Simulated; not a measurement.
# Au2Sb4La2, a composed functional: a self-consistent calculation at fixed positions

Program: an electronic-structure code (development build), plane waves with its own PAW datasets. The cell matches entry 1510213 of the Crystallography Open Database, at 1.017 times its volume per atom.

## Input

Lengths are in Å, energies in eV and positions fractional. Keys for the starting density, mixing and convergence are left out.

```yaml
crystal:
  lattice:
    - [4.460894, 0.0, 0.0]
    - [0.0, 4.460894, 0.0]
    - [0.0, 0.0, 10.490543]
  atoms:
    - { symbol: Au, position: [0.75, 0.25, 0.0] }
    - { symbol: Au, position: [0.25, 0.75, 0.0] }
    - { symbol: Sb, position: [0.25, 0.25, 0.1694] }
    - { symbol: Sb, position: [0.75, 0.75, 0.8306] }
    - { symbol: La, position: [0.25, 0.25, 0.75315] }
    - { symbol: La, position: [0.75, 0.75, 0.24685] }
    - { symbol: Sb, position: [0.75, 0.25, 0.5] }
    - { symbol: Sb, position: [0.25, 0.75, 0.5] }
kpoints:
  mp_grid: { grid: [3, 3, 1], shift: [0, 0, 0] }
magnetization:
  spin_polarized: false
scf:
  occupations: { method: gaussian, width: 0.0209 }
hamiltonian:
  pseudopotentials: { kind: paw }
  xc:
    exchange: hjs_pbesol
    correlation: pbesol
    exx: { coeff: 0.152, omega: 0.239 }
basis:
  ecutwfc: 420
```

## Result

The hybrid ran on the mesh above. Its free energy and density were then corrected to a 4×4×2 mesh, by adding the change that a PBEsol run showed between the two meshes.

- Free energy: -64118.4674 eV per cell, -8014.8084 eV per atom (its zero depends on the PAW datasets)
- Valence electrons: 120
- k-points at the start of the run: 3
- Spin: not polarised

Electrons near each atom are the smooth valence density's integral over a sphere (radii in Å: Au 1.40, Sb 1.40, La 1.40). The spheres may overlap, only waves up to 11 Å⁻¹ are summed, and the values aren't ionic charges.

| Atom | Electrons |
|---|---|
| Au 1 | 17.88 |
| Au 2 | 17.88 |
| Sb 3 | 13.20 |
| Sb 4 | 13.20 |
| La 5 | 8.16 |
| La 6 | 8.16 |
| Sb 7 | 13.05 |
| Sb 8 | 13.05 |

Long-wave Fourier components of the smooth valence density, as its integral over the cell times exp(-iG·r), in electrons:

| h k l | d, Å | Re | Im |
|---|---|---|---|
| 0 0 1 | 10.491 | 22.1 | 0.00 |
| 0 0 2 | 5.245 | 28.6 | 0.00 |
| 0 1 1 | 4.105 | -7.17 | 0.00 |
| 0 1 -1 | 4.105 | 7.17 | 0.00 |
| 1 0 1 | 4.105 | -7.17 | 0.00 |
| 1 0 -1 | 4.105 | 7.17 | 0.00 |
| 0 0 3 | 3.497 | -13.9 | 0.00 |
| 0 1 2 | 3.398 | -16.1 | 0.00 |
| 0 1 -2 | 3.398 | 16.1 | 0.00 |
| 1 0 2 | 3.398 | -16.1 | 0.00 |
| 1 0 -2 | 3.398 | 16.1 | 0.00 |
| 1 1 0 | 3.154 | 16.0 | 0.00 |
| 1 -1 0 | 3.154 | -16.0 | 0.00 |
| 1 1 1 | 3.021 | -3.05 | 0.00 |

This state isn't known to be the ground state.
